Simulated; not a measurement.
# Mn10Ga6, a composed functional: a self-consistent calculation at fixed positions

Program: an electronic-structure code (development build), plane waves with its own PAW datasets. The cell is a known structure type with other elements put in, then strained and with its atoms displaced. It was generated, and needn't be a real material.

## Input

Lengths are in Å, energies in eV and positions fractional. Keys for the starting density, mixing and convergence are left out.

```yaml
crystal:
  lattice:
    - [3.573767, 6.195945, -0.005]
    - [-3.56868, 6.193009, -0.001142]
    - [-0.002686, -0.002469, 4.980281]
  atoms:
    - { symbol: Mn, position: [0.344966, 0.32642, 0.980929] }
    - { symbol: Mn, position: [0.649762, 0.682668, 0.5132] }
    - { symbol: Mn, position: [0.670364, 0.677406, 0.001986] }
    - { symbol: Mn, position: [0.351612, 0.329485, 0.484022] }
    - { symbol: Mn, position: [0.222976, 0.003737, 0.771394] }
    - { symbol: Mn, position: [0.004692, 0.211724, 0.248383] }
    - { symbol: Mn, position: [0.78812, 0.219466, 0.750107] }
    - { symbol: Mn, position: [0.774218, 0.007156, 0.253895] }
    - { symbol: Mn, position: [0.021306, 0.769431, 0.737624] }
    - { symbol: Mn, position: [0.235967, 0.752786, 0.245573] }
    - { symbol: Ga, position: [0.575254, 0.017147, 0.72583] }
    - { symbol: Ga, position: [0.014914, 0.59213, 0.265728] }
    - { symbol: Ga, position: [0.399374, 0.599595, 0.781156] }
    - { symbol: Ga, position: [0.391757, 0.005164, 0.224082] }
    - { symbol: Ga, position: [0.999145, 0.397006, 0.747893] }
    - { symbol: Ga, position: [0.586641, 0.405124, 0.275238] }
kpoints:
  mp_grid: { grid: [3, 3, 4], shift: [0.5, 0.5, 0.5] }
magnetization:
  spin_polarized: false
scf:
  occupations: { method: gaussian, width: 0.0214 }
  lower_state_search: "off"
hamiltonian:
  pseudopotentials: { kind: paw }
  xc: { exchange: r2scan, correlation: pbe }
basis:
  ecutwfc: 500
```

## Result

- Free energy: -61760.9766 eV per cell, -3860.0610 eV per atom (its zero depends on the PAW datasets)
- Energy extrapolated to zero smearing: -61760.9718 eV per cell
- Valence electrons: 228
- k-points at the start of the run: 18
- Spin: not polarised

Electrons near each atom are the smooth valence density's integral over a sphere (radii in Å: Mn 1.40, Ga 1.40). The spheres may overlap, only waves up to 11 Å⁻¹ are summed, and the values aren't ionic charges.

| Atom | Electrons |
|---|---|
| Mn 1 | 14.89 |
| Mn 2 | 14.74 |
| Mn 3 | 14.72 |
| Mn 4 | 14.95 |
| Mn 5 | 14.47 |
| Mn 6 | 14.32 |
| Mn 7 | 14.34 |
| Mn 8 | 14.31 |
| Mn 9 | 14.31 |
| Mn 10 | 14.48 |
| Ga 11 | 12.58 |
| Ga 12 | 12.43 |
| Ga 13 | 12.59 |
| Ga 14 | 12.55 |
| Ga 15 | 12.43 |
| Ga 16 | 12.58 |

Long-wave Fourier components of the smooth valence density, as its integral over the cell times exp(-iG·r), in electrons:

| h k l | d, Å | Re | Im |
|---|---|---|---|
| 1 1 0 | 6.194 | -2.81 | 1.69 |
| 1 0 0 | 6.190 | -10.1 | -5.72 |
| 0 1 0 | 6.186 | -4.44 | -1.80 |
| 0 0 1 | 4.980 | 0.21 | 1.02 |
| 1 1 -1 | 3.883 | -3.68 | -3.83 |
| 1 0 -1 | 3.883 | -0.06 | -5.90 |
| 0 1 1 | 3.880 | 2.28 | 1.49 |
| 1 1 1 | 3.880 | 3.53 | -6.43 |
| 0 1 -1 | 3.878 | 1.48 | 0.07 |
| 1 0 1 | 3.878 | -0.17 | -4.46 |
| 2 1 0 | 3.576 | 11.0 | -3.65 |
| 1 2 0 | 3.574 | 3.99 | -3.97 |
| 1 -1 0 | 3.571 | 3.76 | 2.05 |
| 2 2 0 | 3.097 | -10.4 | 5.96 |

This state isn't known to be the ground state.
